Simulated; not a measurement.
# Y2F2O2, a composed functional: a self-consistent calculation at fixed positions

Program: an electronic-structure code (development build), plane waves with its own PAW datasets. The cell is strained, with displaced atoms. It was generated, and needn't be a real material.

## Input

Lengths are in Å, energies in eV and positions fractional. Keys for the starting density, mixing and convergence are left out.

```yaml
crystal:
  lattice:
    - [3.799854, 0.01194, 0.013673]
    - [-1.889586, 3.261766, 0.007416]
    - [-1.873807, 1.110566, 6.327091]
  atoms:
    - { symbol: "Y", position: [0.2562, 0.739537, 0.765435] }
    - { symbol: "Y", position: [0.745868, 0.272295, 0.270976] }
    - { symbol: F, position: [0.375995, 0.604666, 0.118326] }
    - { symbol: F, position: [0.615717, 0.345892, 0.896827] }
    - { symbol: O, position: [0.170133, 0.901419, 0.364258] }
    - { symbol: O, position: [0.843132, 0.100793, 0.667433] }
kpoints:
  mp_grid: { grid: [6, 6, 3], shift: [0.5, 0.0, 0.5] }
magnetization:
  spin_polarized: false
scf:
  occupations: { method: fermi_dirac, width: 0.0202 }
  lower_state_search: "off"
hamiltonian:
  pseudopotentials: { kind: paw }
  xc:
    exchange: { pbe: { weight: 1.0, kappa: 1.193, mu: 0.1871 } }
    correlation: pbe
basis:
  ecutwfc: 420
```

## Result

- Free energy: -10419.8031 eV per cell, -1736.6339 eV per atom (its zero depends on the PAW datasets)
- Energy extrapolated to zero smearing: -10419.8031 eV per cell
- Valence electrons: 48
- k-points at the start of the run: 54
- Spin: not polarised

Electrons near each atom are the smooth valence density's integral over a sphere (radii in Å: Y 1.40, F 0.96, O 0.95). The spheres may overlap, only waves up to 11 Å⁻¹ are summed, and the values aren't ionic charges.

| Atom | Electrons |
|---|---|
| Y 1 | 9.04 |
| Y 2 | 9.05 |
| F 3 | 6.79 |
| F 4 | 6.79 |
| O 5 | 5.73 |
| O 6 | 5.73 |

Long-wave Fourier components of the smooth valence density, as its integral over the cell times exp(-iG·r), in electrons:

| h k l | d, Å | Re | Im |
|---|---|---|---|
| 0 0 1 | 6.329 | 3.19 | 0.24 |
| 1 0 0 | 3.251 | -3.69 | -0.43 |
| 1 -1 -1 | 3.227 | 2.78 | 1.38 |
| 0 1 0 | 3.216 | -1.08 | -1.23 |
| 0 0 2 | 3.164 | -12.0 | 2.98 |
| 1 0 -1 | 3.102 | -8.50 | -1.06 |
| 1 -1 0 | 3.099 | -11.6 | -0.30 |
| 0 1 1 | 3.098 | -11.4 | 1.55 |
| 1 0 1 | 2.720 | -9.58 | 0.29 |
| 1 -1 -2 | 2.694 | -8.98 | 1.46 |
| 0 1 -1 | 2.681 | -8.87 | -2.11 |
| 0 1 2 | 2.487 | 0.51 | 1.38 |
| 1 -1 1 | 2.483 | -0.78 | -0.21 |
| 1 0 -2 | 2.475 | -1.89 | -0.45 |

This state isn't known to be the ground state.
